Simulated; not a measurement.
# LiCr, PBE: a self-consistent calculation at fixed positions

Program: an electronic-structure code (development build), plane waves with its own PAW datasets. The cell is a known structure type with other elements put in, at an estimated volume. It was generated, and needn't be a real material.

## Input

Lengths are in Å, energies in eV and positions fractional. Keys for the starting density, mixing and convergence are left out.

```yaml
crystal:
  lattice:
    - [0.0, 2.27548, 2.27548]
    - [2.27548, 0.0, 2.27548]
    - [2.27548, 2.27548, 0.0]
  atoms:
    - { symbol: Li, position: [0.0, 0.0, 0.0] }
    - { symbol: Cr, position: [0.5, 0.5, 0.5] }
kpoints:
  mp_grid: { grid: [7, 7, 7], shift: [0.0, 0.0, 0.0] }
magnetization:
  spin_polarized: false
scf:
  occupations: { method: fermi_dirac }
  lower_state_search: "off"
hamiltonian:
  pseudopotentials: { kind: paw }
  xc: pbe
basis:
  ecutwfc: 420
```

## Result

- Free energy: -3579.2732 eV per cell, -1789.6366 eV per atom (its zero depends on the PAW datasets)
- Energy extrapolated to zero smearing: -3579.2186 eV per cell
- Valence electrons: 17
- k-points at the start of the run: 20
- Spin: not polarised

Electrons near each atom are the smooth valence density's integral over a sphere (radii in Å: Li 1.40, Cr 1.40). The spheres may overlap, only waves up to 11 Å⁻¹ are summed, and the values aren't ionic charges.

| Atom | Electrons |
|---|---|
| Li 1 | 3.89 |
| Cr 2 | 13.15 |

Long-wave Fourier components of the smooth valence density, as its integral over the cell times exp(-iG·r), in electrons:

| h k l | d, Å | Re | Im |
|---|---|---|---|
| 0 0 1 | 2.627 | -6.72 | 0.00 |
| 0 1 0 | 2.627 | -6.72 | 0.00 |
| 1 0 0 | 2.627 | -6.72 | 0.00 |
| 1 1 1 | 2.627 | -6.72 | 0.00 |
| 0 1 1 | 2.276 | 9.04 | 0.00 |
| 1 0 1 | 2.276 | 9.04 | 0.00 |
| 1 1 0 | 2.276 | 9.04 | 0.00 |
| 1 2 1 | 1.609 | 6.34 | 0.00 |
| 2 1 1 | 1.609 | 6.34 | 0.00 |
| 0 1 -1 | 1.609 | 6.34 | 0.00 |
| 1 0 -1 | 1.609 | 6.34 | 0.00 |
| 1 1 2 | 1.609 | 6.34 | 0.00 |
| 1 -1 0 | 1.609 | 6.34 | 0.00 |
| 0 1 2 | 1.372 | -2.73 | 0.00 |

This state isn't known to be the ground state.
